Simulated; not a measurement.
# H8Y4Na2Cu2, r2SCAN: a self-consistent calculation at fixed positions

Program: an electronic-structure code (development build), plane waves with its own PAW datasets. The cell is a known structure type with other elements put in, then strained and with its atoms displaced. It was generated, and needn't be a real material.

## Input

Lengths are in Å, energies in eV and positions fractional. Keys for the starting density, mixing and convergence are left out.

```yaml
crystal:
  lattice:
    - [3.436192, 0.027837, -0.003268]
    - [1.671043, -5.790724, -0.027896]
    - [0.011316, -0.053795, -11.84515]
  atoms:
    - { symbol: H, position: [0.210138, 0.478676, 0.401306] }
    - { symbol: H, position: [0.751943, 0.542834, 0.896399] }
    - { symbol: H, position: [0.775716, 0.533255, 0.60562] }
    - { symbol: H, position: [0.265487, 0.468734, 0.121161] }
    - { symbol: "Y", position: [0.333672, 0.269446, 0.921839] }
    - { symbol: "Y", position: [0.608709, 0.714581, 0.4262] }
    - { symbol: "Y", position: [0.626708, 0.747781, 0.052369] }
    - { symbol: "Y", position: [0.326376, 0.288177, 0.554298] }
    - { symbol: H, position: [0.004791, 0.036807, 0.997349] }
    - { symbol: H, position: [0.959274, 0.981502, 0.487964] }
    - { symbol: Na, position: [0.155423, 0.824586, 0.76382] }
    - { symbol: Na, position: [0.897062, 0.170178, 0.257135] }
    - { symbol: H, position: [0.451233, 0.133703, 0.753999] }
    - { symbol: H, position: [0.539673, 0.844719, 0.241613] }
    - { symbol: Cu, position: [0.836028, 0.271695, 0.76167] }
    - { symbol: Cu, position: [0.161054, 0.684254, 0.242751] }
kpoints:
  mp_grid: { grid: [5, 3, 2], shift: [0.5, 0.0, 0.5] }
magnetization:
  spin_polarized: false
scf:
  occupations: { method: gaussian, width: 0.044 }
  lower_state_search: "off"
hamiltonian:
  pseudopotentials: { kind: paw }
  xc: r2scan
basis:
  ecutwfc: 500
```

## Result

- Free energy: -31808.1701 eV per cell, -1988.0106 eV per atom (its zero depends on the PAW datasets)
- Energy extrapolated to zero smearing: -31808.1697 eV per cell
- Valence electrons: 108
- k-points at the start of the run: 15
- Spin: not polarised

Electrons near each atom are the smooth valence density's integral over a sphere (radii in Å: H 0.66, Y 1.40, Na 1.40, Cu 1.40). The spheres may overlap, only waves up to 11 Å⁻¹ are summed, and the values aren't ionic charges.

| Atom | Electrons |
|---|---|
| H 1 | 0.68 |
| H 2 | 0.64 |
| H 3 | 0.64 |
| H 4 | 0.61 |
| Y 5 | 9.07 |
| Y 6 | 8.97 |
| Y 7 | 8.89 |
| Y 8 | 8.93 |
| H 9 | 0.64 |
| H 10 | 0.62 |
| Na 11 | 8.28 |
| Na 12 | 8.23 |
| H 13 | 0.66 |
| H 14 | 0.64 |
| Cu 15 | 18.73 |
| Cu 16 | 18.64 |

Long-wave Fourier components of the smooth valence density, as its integral over the cell times exp(-iG·r), in electrons:

| h k l | d, Å | Re | Im |
|---|---|---|---|
| 0 0 1 | 11.845 | 2.48 | 0.22 |
| 0 0 2 | 5.922 | -26.4 | 6.70 |
| 0 1 0 | 5.804 | -7.93 | -0.97 |
| 0 1 1 | 5.231 | 35.1 | 5.19 |
| 0 1 -1 | 5.193 | -30.4 | -3.13 |
| 0 1 2 | 4.164 | 2.27 | 1.98 |
| 0 1 -2 | 4.127 | -4.80 | 1.00 |
| 0 0 3 | 3.948 | -7.55 | 0.60 |
| 1 0 0 | 3.309 | 11.9 | -3.56 |
| 1 1 0 | 3.280 | 17.7 | -0.92 |
| 0 1 3 | 3.278 | 4.52 | -1.22 |
| 0 1 -3 | 3.251 | -0.64 | 7.89 |
| 1 0 -1 | 3.188 | 11.2 | 1.34 |
| 1 0 1 | 3.187 | -9.61 | -0.40 |

This state isn't known to be the ground state.
